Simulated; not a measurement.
# Ag2Te4Ga2Se, r2SCAN: a self-consistent calculation at fixed positions

Program: an electronic-structure code (development build), plane waves with its own PAW datasets. The cell is a crystal's, with a point defect. It was generated, and needn't be a real material.

## Input

Lengths are in Å, energies in eV and positions fractional. Keys for the starting density, mixing and convergence are left out.

```yaml
crystal:
  lattice:
    - [-0.030665, 6.454355, 0.0793]
    - [6.357014, -0.030665, -0.002991]
    - [3.166015, 3.136556, -6.108545]
  atoms:
    - { symbol: Ag, position: [0.995577, 0.005671, 0.001357] }
    - { symbol: Ag, position: [0.768745, 0.25114, 0.504255] }
    - { symbol: Te, position: [0.378641, 0.387856, 0.759544] }
    - { symbol: Te, position: [0.617885, 0.127861, 0.256502] }
    - { symbol: Te, position: [0.883388, 0.880087, 0.733036] }
    - { symbol: Te, position: [0.141896, 0.634121, 0.23864] }
    - { symbol: Ga, position: [0.502214, 0.4846, 0.999355] }
    - { symbol: Ga, position: [0.264161, 0.739712, 0.49785] }
    - { symbol: Se, position: [0.912354, 0.421774, 0.680519] }
kpoints:
  mp_grid: { grid: [3, 3, 3], shift: [0.5, 0.0, 0.5] }
magnetization:
  spin_polarized: false
scf:
  occupations: { method: fermi_dirac, width: 0.136 }
  lower_state_search: "off"
hamiltonian:
  pseudopotentials: { kind: paw }
  xc: r2scan
total_charge: -1
basis:
  ecutwfc: 500
```

## Result

- Free energy: -56236.1144 eV per cell, -6248.4572 eV per atom (its zero depends on the PAW datasets)
- Energy extrapolated to zero smearing: -56236.0208 eV per cell
- Valence electrons: 145
- k-points at the start of the run: 14
- Spin: not polarised

Electrons near each atom are the smooth valence density's integral over a sphere (radii in Å: Ag 1.40, Te 1.40, Ga 1.40, Se 1.40). The spheres may overlap, only waves up to 11 Å⁻¹ are summed, and the values aren't ionic charges.

| Atom | Electrons |
|---|---|
| Ag 1 | 18.12 |
| Ag 2 | 18.28 |
| Te 3 | 14.29 |
| Te 4 | 14.21 |
| Te 5 | 14.20 |
| Te 6 | 14.23 |
| Ga 7 | 12.06 |
| Ga 8 | 12.09 |
| Se 9 | 15.27 |

Long-wave Fourier components of the smooth valence density, as its integral over the cell times exp(-iG·r), in electrons:

| h k l | d, Å | Re | Im |
|---|---|---|---|
| 0 0 1 | 6.145 | -6.26 | 13.3 |
| 1 0 0 | 5.772 | 17.2 | 11.6 |
| 1 0 1 | 5.656 | -9.75 | 2.20 |
| 0 1 1 | 5.648 | 15.3 | -6.35 |
| 0 1 0 | 5.645 | -8.04 | -12.8 |
| 1 -1 0 | 4.550 | -13.1 | 2.70 |
| 1 1 1 | 4.507 | 13.5 | 2.33 |
| 1 -1 -1 | 3.688 | 52.6 | -35.2 |
| 1 1 0 | 3.663 | 45.8 | 31.7 |
| 1 -1 1 | 3.626 | 52.4 | 29.2 |
| 1 1 2 | 3.606 | 42.0 | -33.5 |
| 1 0 -1 | 3.498 | 5.60 | -18.8 |
| 0 1 2 | 3.445 | 9.14 | 4.25 |
| 0 1 -1 | 3.442 | 1.73 | 15.2 |

This state isn't known to be the ground state.
